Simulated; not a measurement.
# ErHgO2, revPBE +U: a self-consistent calculation at fixed positions

Program: an electronic-structure code (development build), plane waves with its own PAW datasets. The cell is a known structure type with other elements put in, at an estimated volume. It was generated, and needn't be a real material.

## Input

Lengths are in Å, energies in eV and positions fractional. Keys for the starting density, mixing and convergence are left out.

```yaml
crystal:
  lattice:
    - [2.975603, 1.731296, 0.0]
    - [2.975603, -1.731296, 0.0]
    - [0.129606, 0.0, -5.892607]
  atoms:
    - { symbol: Er, position: [0.0, 0.0, 0.0] }
    - { symbol: Hg, position: [0.5, 0.5, 0.5] }
    - { symbol: O, position: [0.3343, 0.3343, 0.2067] }
    - { symbol: O, position: [0.6657, 0.6657, 0.7933] }
kpoints:
  mp_grid: { grid: [6, 6, 3], shift: [0.0, 0.0, 0.0] }
magnetization:
  spin_polarized: false
scf:
  occupations: { method: gaussian, width: 0.0267 }
hamiltonian:
  pseudopotentials: { kind: paw }
  xc: revpbe
  hubbard:
    projectors: all-electron-ortho-atomic
    sites: [{ species: Hg, l: d, u_eff: 2.96 }]
basis:
  ecutwfc: 420
```

## Result

- Free energy: -27056.7370 eV per cell, -6764.1843 eV per atom (its zero depends on the PAW datasets)
- Energy extrapolated to zero smearing: -27056.7302 eV per cell
- Valence electrons: 54
- k-points at the start of the run: 34
- Spin: not polarised

Electrons near each atom are the smooth valence density's integral over a sphere (radii in Å: Er 1.40, Hg 1.40, O 0.95). The spheres may overlap, only waves up to 11 Å⁻¹ are summed, and the values aren't ionic charges.

| Atom | Electrons |
|---|---|
| Er 1 | 20.19 |
| Hg 2 | 18.81 |
| O 3 | 5.70 |
| O 4 | 5.70 |

Eigenvalues of the Hubbard occupation matrices (for one spin):

- Hg 2 5d: 0.93 0.99 1.00 1.00 1.00

Long-wave Fourier components of the smooth valence density, as its integral over the cell times exp(-iG·r), in electrons:

| h k l | d, Å | Re | Im |
|---|---|---|---|
| 0 0 1 | 5.893 | 4.91 | 0.00 |
| 0 1 0 | 2.993 | -2.39 | 0.00 |
| 1 0 0 | 2.993 | -2.39 | 0.00 |
| 1 1 0 | 2.975 | 22.5 | 0.00 |
| 0 0 2 | 2.946 | 19.2 | 0.00 |
| 0 1 1 | 2.680 | 16.7 | 0.00 |
| 1 0 1 | 2.680 | 16.7 | 0.00 |
| 1 1 1 | 2.679 | 8.12 | 0.00 |
| 0 1 -1 | 2.656 | 30.3 | 0.00 |
| 1 0 -1 | 2.656 | 30.3 | 0.00 |
| 1 1 -1 | 2.632 | -5.62 | 0.00 |
| 1 1 2 | 2.117 | 25.5 | 0.00 |
| 0 1 2 | 2.111 | 2.24 | 0.00 |
| 1 0 2 | 2.111 | 2.24 | 0.00 |

This state isn't known to be the ground state.
